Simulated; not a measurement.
# BaTiO3, a composed functional: a self-consistent calculation at fixed positions

Program: an electronic-structure code (development build), plane waves with its own PAW datasets. The cell matches entry 2100858 of the Crystallography Open Database, at 0.976 times its volume per atom.

## Input

Lengths are in Å, energies in eV and positions fractional. Keys for the starting density, mixing and convergence are left out.

```yaml
crystal:
  lattice:
    - [3.96796419, 0.0, 0.0]
    - [0.0, 3.96796419, 0.0]
    - [0.0, 0.0, 3.98601933]
  atoms:
    - { symbol: Ba, position: [0.0, 0.0, 0.0] }
    - { symbol: Ti, position: [0.5, 0.5, 0.482] }
    - { symbol: O, position: [0.5, 0.5, 0.016] }
    - { symbol: O, position: [0.5, 0.0, 0.515] }
    - { symbol: O, position: [0.0, 0.5, 0.515] }
kpoints:
  mp_grid: { grid: [3, 3, 3], shift: [0, 0, 0] }
magnetization:
  spin_polarized: false
scf:
  occupations: { method: fermi_dirac }
hamiltonian:
  pseudopotentials: { kind: paw }
  xc: { preset: r2scan0, exx: 0.132 }
basis:
  ecutwfc: 500
```

## Result

The hybrid ran on the mesh above. Its free energy and density were then corrected to a 5×5×5 mesh, by adding the change that an r2SCAN run showed between the two meshes.

- Free energy: -10182.5022 eV per cell, -2036.5004 eV per atom (its zero depends on the PAW datasets)
- Valence electrons: 40
- k-points at the start of the run: 6
- Spin: not polarised

Electrons near each atom are the smooth valence density's integral over a sphere (radii in Å: Ba 1.40, Ti 1.40, O 0.95). The spheres may overlap, only waves up to 11 Å⁻¹ are summed, and the values aren't ionic charges.

| Atom | Electrons |
|---|---|
| Ba 1 | 7.44 |
| Ti 2 | 11.79 |
| O 3 | 5.78 |
| O 4 | 5.77 |
| O 5 | 5.77 |

Long-wave Fourier components of the smooth valence density, as its integral over the cell times exp(-iG·r), in electrons:

| h k l | d, Å | Re | Im |
|---|---|---|---|
| 0 0 1 | 3.986 | -8.44 | -0.53 |
| 0 1 0 | 3.968 | -8.49 | 0.00 |
| 1 0 0 | 3.968 | -8.49 | 0.00 |
| 0 1 1 | 2.812 | 5.36 | 1.23 |
| 0 1 -1 | 2.812 | 5.36 | -1.23 |
| 1 0 1 | 2.812 | 5.36 | 1.23 |
| 1 0 -1 | 2.812 | 5.36 | -1.23 |
| 1 1 0 | 2.806 | 5.35 | 0.00 |
| 1 -1 0 | 2.806 | 5.35 | 0.00 |
| 1 1 1 | 2.294 | 7.07 | -1.70 |
| 1 1 -1 | 2.294 | 7.07 | 1.70 |
| 1 -1 1 | 2.294 | 7.07 | -1.70 |
| 1 -1 -1 | 2.294 | 7.07 | 1.70 |
| 0 0 2 | 1.993 | 14.5 | -0.73 |

This state isn't known to be the ground state.
